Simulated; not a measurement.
# Ru2Pr2Si2, PBE: a self-consistent calculation at fixed positions

Program: an electronic-structure code (development build), plane waves with its own PAW datasets. The cell matches entry 1536472 of the Crystallography Open Database, at 1.022 times its volume per atom.

## Input

Lengths are in Å, energies in eV and positions fractional. Keys for the starting density, mixing and convergence are left out.

```yaml
crystal:
  lattice:
    - [4.22302852, 0.0, 0.0]
    - [0.0, 4.22302852, 0.0]
    - [0.0, 0.0, 6.93092467]
  atoms:
    - { symbol: Ru, position: [0.75, 0.25, 0.0] }
    - { symbol: Ru, position: [0.25, 0.75, 0.0] }
    - { symbol: Pr, position: [0.25, 0.25, 0.676] }
    - { symbol: Pr, position: [0.75, 0.75, 0.324] }
    - { symbol: Si, position: [0.25, 0.25, 0.173] }
    - { symbol: Si, position: [0.75, 0.75, 0.827] }
kpoints:
  mp_grid: { grid: [4, 4, 3], shift: [0.0, 0.0, 0.5] }
magnetization:
  spin_polarized: true
scf:
  occupations: { method: methfessel_paxton, width: 0.2161 }
hamiltonian:
  pseudopotentials: { kind: paw }
  xc: pbe
basis:
  ecutwfc: 420
```

## Result

- Free energy: -26902.6448 eV per cell, -4483.7741 eV per atom (its zero depends on the PAW datasets)
- Energy extrapolated to zero smearing: -26902.6438 eV per cell
- Valence electrons: 66
- k-points at the start of the run: 12
- Spin: collinear
- Total spin moment of the cell: about 5.0 μB

Electrons near each atom are the smooth valence density's integral over a sphere (radii in Å: Ru 1.40, Pr 1.40, Si 1.40). The spheres may overlap, only waves up to 11 Å⁻¹ are summed, and the values aren't ionic charges. The spin moments are the program's own, from other spheres that don't overlap.

| Atom | Electrons | Spin moment, μB |
|---|---|---|
| Ru 1 | 15.43 | -0.07 |
| Ru 2 | 15.43 | -0.07 |
| Pr 3 | 10.48 | 2.20 |
| Pr 4 | 10.48 | 2.20 |
| Si 5 | 3.77 | -0.01 |
| Si 6 | 3.77 | -0.01 |

Long-wave Fourier components of the smooth valence density, as its integral over the cell times exp(-iG·r), in electrons:

| h k l | d, Å | Re | Im |
|---|---|---|---|
| 0 0 1 | 6.931 | 22.3 | 0.00 |
| 0 1 1 | 3.606 | 9.63 | 0.00 |
| 0 1 -1 | 3.606 | -9.63 | 0.00 |
| 1 0 1 | 3.606 | 9.63 | 0.00 |
| 1 0 -1 | 3.606 | -9.63 | 0.00 |
| 0 0 2 | 3.466 | 11.7 | 0.00 |
| 1 1 0 | 2.986 | 5.95 | 0.00 |
| 1 -1 0 | 2.986 | -5.95 | 0.00 |
| 1 1 1 | 2.742 | 21.4 | 0.00 |
| 1 1 -1 | 2.742 | 21.4 | 0.00 |
| 1 -1 1 | 2.742 | -21.4 | 0.00 |
| 1 -1 -1 | 2.742 | -21.4 | 0.00 |
| 0 1 2 | 2.679 | -8.68 | 0.00 |
| 0 1 -2 | 2.679 | 8.68 | 0.00 |

This state isn't known to be the ground state. An open f shell has many self-consistent states, and a run often ends in a higher one.
